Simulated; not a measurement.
# Eu2Ca2O4H4, r2SCAN: a self-consistent calculation at fixed positions

Program: an electronic-structure code (development build), plane waves with its own PAW datasets. The cell is a known structure type with other elements put in, at an estimated volume. It was generated, and needn't be a real material.

## Input

Lengths are in Å, energies in eV and positions fractional. Keys for the starting density, mixing and convergence are left out.

```yaml
crystal:
  lattice:
    - [6.154149, 0.0, 0.0]
    - [0.0, 3.77818, 0.0]
    - [-2.525918, 0.0, 6.233058]
  atoms:
    - { symbol: Eu, position: [0.30639, 0.25, 0.12951] }
    - { symbol: Eu, position: [0.69361, 0.75, 0.87049] }
    - { symbol: Ca, position: [0.246, 0.75, 0.4378] }
    - { symbol: Ca, position: [0.754, 0.25, 0.5622] }
    - { symbol: O, position: [0.097, 0.75, 0.9173] }
    - { symbol: O, position: [0.903, 0.25, 0.0827] }
    - { symbol: O, position: [0.568, 0.75, 0.1625] }
    - { symbol: O, position: [0.432, 0.25, 0.8375] }
    - { symbol: H, position: [0.067042, 0.75, 0.765217] }
    - { symbol: H, position: [0.932958, 0.25, 0.234783] }
    - { symbol: H, position: [0.684051, 0.75, 0.307563] }
    - { symbol: H, position: [0.315949, 0.25, 0.692437] }
kpoints:
  mp_grid: { grid: [3, 5, 3], shift: [0.0, 0.0, 0.5] }
magnetization:
  spin_polarized: false
scf:
  occupations: { method: fermi_dirac }
  lower_state_search: standard
hamiltonian:
  pseudopotentials: { kind: paw }
  xc: r2scan
basis:
  ecutwfc: 500
```

## Result

- Free energy: -23530.2955 eV per cell, -1960.8580 eV per atom (its zero depends on the PAW datasets)
- Energy extrapolated to zero smearing: -23530.1223 eV per cell
- Valence electrons: 82
- k-points at the start of the run: 23 (the crystal's symmetry wasn't imposed)
- Spin: not polarised

Electrons near each atom are the smooth valence density's integral over a sphere (radii in Å: Eu 1.40, Ca 1.40, O 0.95, H 0.66). The spheres may overlap, only waves up to 11 Å⁻¹ are summed, and the values aren't ionic charges.

| Atom | Electrons |
|---|---|
| Eu 1 | 14.97 |
| Eu 2 | 14.97 |
| Ca 3 | 8.61 |
| Ca 4 | 8.61 |
| O 5 | 5.91 |
| O 6 | 5.91 |
| O 7 | 5.90 |
| O 8 | 5.90 |
| H 9 | 1.07 |
| H 10 | 1.07 |
| H 11 | 1.08 |
| H 12 | 1.08 |

Long-wave Fourier components of the smooth valence density, as its integral over the cell times exp(-iG·r), in electrons:

| h k l | d, Å | Re | Im |
|---|---|---|---|
| 0 0 1 | 6.233 | 19.5 | 0.00 |
| 1 0 0 | 5.704 | -9.61 | 0.00 |
| 1 0 -1 | 5.319 | 11.8 | 0.00 |
| 1 0 1 | 3.590 | -15.1 | 0.00 |
| 1 0 -2 | 3.307 | 11.2 | 0.00 |
| 0 1 1 | 3.231 | -7.33 | 0.00 |
| 0 1 -1 | 3.231 | 7.33 | 0.00 |
| 1 1 0 | 3.150 | -6.74 | 0.00 |
| 1 -1 0 | 3.150 | 6.74 | 0.00 |
| 0 0 2 | 3.116 | 6.17 | 0.00 |
| 1 1 -1 | 3.080 | -12.8 | 0.00 |
| 1 -1 -1 | 3.080 | 12.8 | 0.00 |
| 2 0 -1 | 3.065 | -1.42 | 0.00 |
| 2 0 0 | 2.852 | -15.8 | 0.00 |

This state isn't known to be the ground state.
